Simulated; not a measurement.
# Ba2CuBrO2, B3LYP: a self-consistent calculation at fixed positions

Program: an electronic-structure code (development build), plane waves with its own PAW datasets. The cell is strained, with displaced atoms. It was generated, and needn't be a real material.

## Input

Lengths are in Å, energies in eV and positions fractional. Keys for the starting density, mixing and convergence are left out.

```yaml
crystal:
  lattice:
    - [4.262858, 0.046405, -0.123907]
    - [-2.091241, 3.681773, 0.125246]
    - [-2.401844, 1.379189, 9.740043]
  atoms:
    - { symbol: Ba, position: [0.741954, 0.282637, 0.227967], spin: 0.0 }
    - { symbol: Ba, position: [0.359089, 0.779872, 0.777199], spin: 0.0 }
    - { symbol: Cu, position: [0.432333, 0.486511, 0.507814], spin: 1.0 }
    - { symbol: Br, position: [0.060255, 0.075674, 0.024497], spin: 0.0 }
    - { symbol: O, position: [0.415257, 0.550302, 0.314239], spin: 0.0 }
    - { symbol: O, position: [0.532767, 0.387488, 0.697024], spin: 0.0 }
kpoints:
  mp_grid: { grid: [3, 3, 1], shift: [0, 0, 0] }
magnetization:
  spin_polarized: true
scf:
  occupations: { method: gaussian, width: 0.0139 }
hamiltonian:
  pseudopotentials: { kind: paw }
  xc: b3lyp
basis:
  ecutwfc: 420
```

## Result

The hybrid ran on the mesh above. Its free energy and density were then corrected to a 5×5×2 mesh, by adding the change that a BLYP run showed between the two meshes.

- Free energy: -22503.3283 eV per cell, -3750.5547 eV per atom (its zero depends on the PAW datasets)
- Valence electrons: 58
- k-points at the start of the run: 5
- Spin: collinear, with every site's spin moment under 0.01 μB

Electrons near each atom are the smooth valence density's integral over a sphere (radii in Å: Ba 1.40, Cu 1.40, Br 1.40, O 0.95). The spheres may overlap, only waves up to 11 Å⁻¹ are summed, and the values aren't ionic charges.

| Atom | Electrons |
|---|---|
| Ba 1 | 7.42 |
| Ba 2 | 7.45 |
| Cu 3 | 18.93 |
| Br 4 | 6.22 |
| O 5 | 5.66 |
| O 6 | 5.73 |

Long-wave Fourier components of the smooth valence density, as its integral over the cell times exp(-iG·r), in electrons:

| h k l | d, Å | Re | Im |
|---|---|---|---|
| 0 0 1 | 9.640 | -13.6 | -0.02 |
| 0 0 2 | 4.820 | 1.40 | -2.20 |
| 1 0 0 | 3.682 | -23.4 | -8.52 |
| 0 1 0 | 3.656 | -21.1 | -4.90 |
| 1 -1 -1 | 3.656 | -18.4 | -5.23 |
| 1 0 -1 | 3.640 | 15.8 | 10.3 |
| 0 1 1 | 3.618 | 17.6 | 1.41 |
| 1 -1 0 | 3.486 | 16.5 | 6.33 |
| 1 -1 -2 | 3.354 | 25.8 | 7.15 |
| 1 0 1 | 3.269 | 23.5 | 1.54 |
| 0 1 -1 | 3.249 | 24.5 | -0.75 |
| 0 0 3 | 3.213 | -6.96 | 0.01 |
| 1 0 -2 | 3.183 | -5.07 | -6.79 |
| 0 1 2 | 3.170 | -11.8 | -1.17 |

This state isn't known to be the ground state.
